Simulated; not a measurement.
# CNH5, a composed functional: a self-consistent calculation at fixed positions

Program: an electronic-structure code (development build), plane waves with its own PAW datasets. The system is an isolated atom, molecule or cluster in a periodic box.

## Input

Lengths are in Å, energies in eV and positions fractional. Keys for the starting density, mixing and convergence are left out.

```yaml
crystal:
  lattice:
    - [12.464864, 0.0, 0.0]
    - [0.0, 11.892981, 0.0]
    - [0.0, 0.0, 12.368278]
  atoms:
    - { symbol: C, position: [0.482826878, 0.499089299, 0.454344445] }
    - { symbol: "N", position: [0.532861497, 0.517708248, 0.569089079] }
    - { symbol: H, position: [0.410391806, 0.44137849, 0.461128326] }
    - { symbol: H, position: [0.530891279, 0.44832858, 0.413596651] }
    - { symbol: H, position: [0.463307617, 0.569874175, 0.424684256] }
    - { symbol: H, position: [0.589608194, 0.560812635, 0.555850583] }
    - { symbol: H, position: [0.555731361, 0.430125825, 0.586403349] }
kpoints:
  mp_grid: { grid: [1, 1, 1], shift: [0.0, 0.0, 0.0] }
magnetization:
  spin_polarized: false
scf:
  occupations: { method: gaussian, width: 0.0296 }
  lower_state_search: "off"
hamiltonian:
  pseudopotentials: { kind: paw }
  xc:
    exchange: { pbe: { weight: 1.0, kappa: 1.085, mu: 0.2644 } }
    correlation: { pbe: { weight: 1.0, beta: 0.0777 } }
basis:
  ecutwfc: 420
```

## Result

- Free energy: -720.9052 eV per cell, -102.9865 eV per atom (its zero depends on the PAW datasets)
- Energy extrapolated to zero smearing: -720.9052 eV per cell
- Valence electrons: 14
- k-points at the start of the run: 1
- Spin: not polarised

Electrons near each atom are the smooth valence density's integral over a sphere (radii in Å: C 1.06, N 1.02, H 0.66). The spheres may overlap, only waves up to 11 Å⁻¹ are summed, and the values aren't ionic charges.

| Atom | Electrons |
|---|---|
| C 1 | 4.77 |
| N 2 | 5.40 |
| H 3 | 0.84 |
| H 4 | 1.03 |
| H 5 | 1.08 |
| H 6 | 1.26 |
| H 7 | 0.84 |

Long-wave Fourier components of the smooth valence density, as its integral over the cell times exp(-iG·r), in electrons:

| h k l | d, Å | Re | Im |
|---|---|---|---|
| 1 0 0 | 12.465 | -13.1 | 0.80 |
| 0 0 1 | 12.368 | -12.5 | 0.72 |
| 0 1 0 | 11.893 | -13.2 | 0.29 |
| 1 0 1 | 8.780 | 10.8 | -1.30 |
| 1 0 -1 | 8.780 | 12.6 | 0.00 |
| 1 1 0 | 8.605 | 12.2 | -1.06 |
| 1 -1 0 | 8.605 | 12.6 | -0.47 |
| 0 1 1 | 8.573 | 11.5 | -0.96 |
| 0 1 -1 | 8.573 | 12.1 | 0.45 |
| 1 1 1 | 7.063 | -9.79 | 1.47 |
| 1 1 -1 | 7.063 | -12.0 | 0.31 |
| 1 -1 1 | 7.063 | -10.6 | 1.06 |
| 1 -1 -1 | 7.063 | -11.9 | -0.33 |
| 2 0 0 | 6.232 | 10.8 | -1.45 |

This state isn't known to be the ground state.
